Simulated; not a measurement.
# Pb2Tl4Hf2Se8, r2SCAN: a self-consistent calculation at fixed positions

Program: an electronic-structure code (development build), plane waves with its own PAW datasets. The cell is a slab in vacuum. It was generated, and needn't be a real material.

## Input

Lengths are in Å, energies in eV and positions fractional. Keys for the starting density, mixing and convergence are left out.

```yaml
crystal:
  lattice:
    - [7.001497, 0.0, 0.0]
    - [-0.032935, 8.51309, 0.0]
    - [0.0, 0.0, 22.57927381]
  atoms:
    - { symbol: Pb, position: [0.975692, 0.295076, 0.55658652] }
    - { symbol: Pb, position: [0.503427, 0.06345, 0.54483969] }
    - { symbol: Tl, position: [0.845988, 0.528447, 0.38728072] }
    - { symbol: Tl, position: [0.805445, 0.050969, 0.38809576] }
    - { symbol: Tl, position: [0.277687, 0.282915, 0.38135891] }
    - { symbol: Tl, position: [0.295649, 0.798966, 0.37645143] }
    - { symbol: Hf, position: [0.974534, 0.787895, 0.54312931] }
    - { symbol: Hf, position: [0.483337, 0.538887, 0.54686763] }
    - { symbol: Se, position: [0.306103, 0.774295, 0.61544471] }
    - { symbol: Se, position: [0.687046, 0.773098, 0.47682676] }
    - { symbol: Se, position: [0.148058, 0.559083, 0.47220673] }
    - { symbol: Se, position: [0.819015, 0.573574, 0.61353433] }
    - { symbol: Se, position: [0.8344, 0.030846, 0.62091347] }
    - { symbol: Se, position: [0.147216, 0.001718, 0.47363038] }
    - { symbol: Se, position: [0.657, 0.337139, 0.47487266] }
    - { symbol: Se, position: [0.352212, 0.34712, 0.62354857] }
kpoints:
  mp_grid: { grid: [3, 2, 1], shift: [0.0, 0.5, 0.0] }
magnetization:
  spin_polarized: false
scf:
  occupations: { method: fermi_dirac, width: 0.1116 }
  lower_state_search: "off"
hamiltonian:
  pseudopotentials: { kind: paw }
  xc: r2scan
efield:
  axis: 3
  dipole_correction: true
basis:
  ecutwfc: 500
```

## Result

- Free energy: -144978.3562 eV per cell, -9061.1473 eV per atom (its zero depends on the PAW datasets)
- Energy extrapolated to zero smearing: -144978.3189 eV per cell
- Valence electrons: 260
- k-points at the start of the run: 3
- Spin: not polarised

Electrons near each atom are the smooth valence density's integral over a sphere (radii in Å: Pb 1.40, Tl 1.40, Hf 1.40, Se 1.40). The spheres may overlap, only waves up to 11 Å⁻¹ are summed, and the values aren't ionic charges.

| Atom | Electrons |
|---|---|
| Pb 1 | 11.89 |
| Pb 2 | 11.86 |
| Tl 3 | 11.21 |
| Tl 4 | 11.15 |
| Tl 5 | 11.12 |
| Tl 6 | 11.16 |
| Hf 7 | 23.77 |
| Hf 8 | 23.73 |
| Se 9 | 14.94 |
| Se 10 | 15.16 |
| Se 11 | 15.08 |
| Se 12 | 15.03 |
| Se 13 | 14.92 |
| Se 14 | 15.04 |
| Se 15 | 15.10 |
| Se 16 | 14.97 |

Long-wave Fourier components of the smooth valence density, as its integral over the cell times exp(-iG·r), in electrons:

| h k l | d, Å | Re | Im |
|---|---|---|---|
| 0 0 1 | 22.579 | -223 | 21.7 |
| 0 0 2 | 11.290 | 133 | -35.9 |
| 0 1 0 | 8.513 | -18.8 | 24.4 |
| 0 1 1 | 7.966 | 11.1 | -29.3 |
| 0 1 -1 | 7.966 | 23.1 | -17.1 |
| 0 0 3 | 7.526 | -35.2 | 38.1 |
| 1 0 0 | 7.001 | 8.41 | 4.15 |
| 0 1 2 | 6.797 | -2.02 | 29.7 |
| 0 1 -2 | 6.797 | -23.4 | 9.95 |
| 1 0 1 | 6.687 | -10.6 | -9.51 |
| 1 0 -1 | 6.687 | -4.12 | -1.23 |
| 1 0 2 | 5.950 | 9.00 | 14.2 |
| 1 0 -2 | 5.950 | 0.17 | 1.19 |
| 0 0 4 | 5.645 | -25.5 | -28.8 |

This state isn't known to be the ground state.
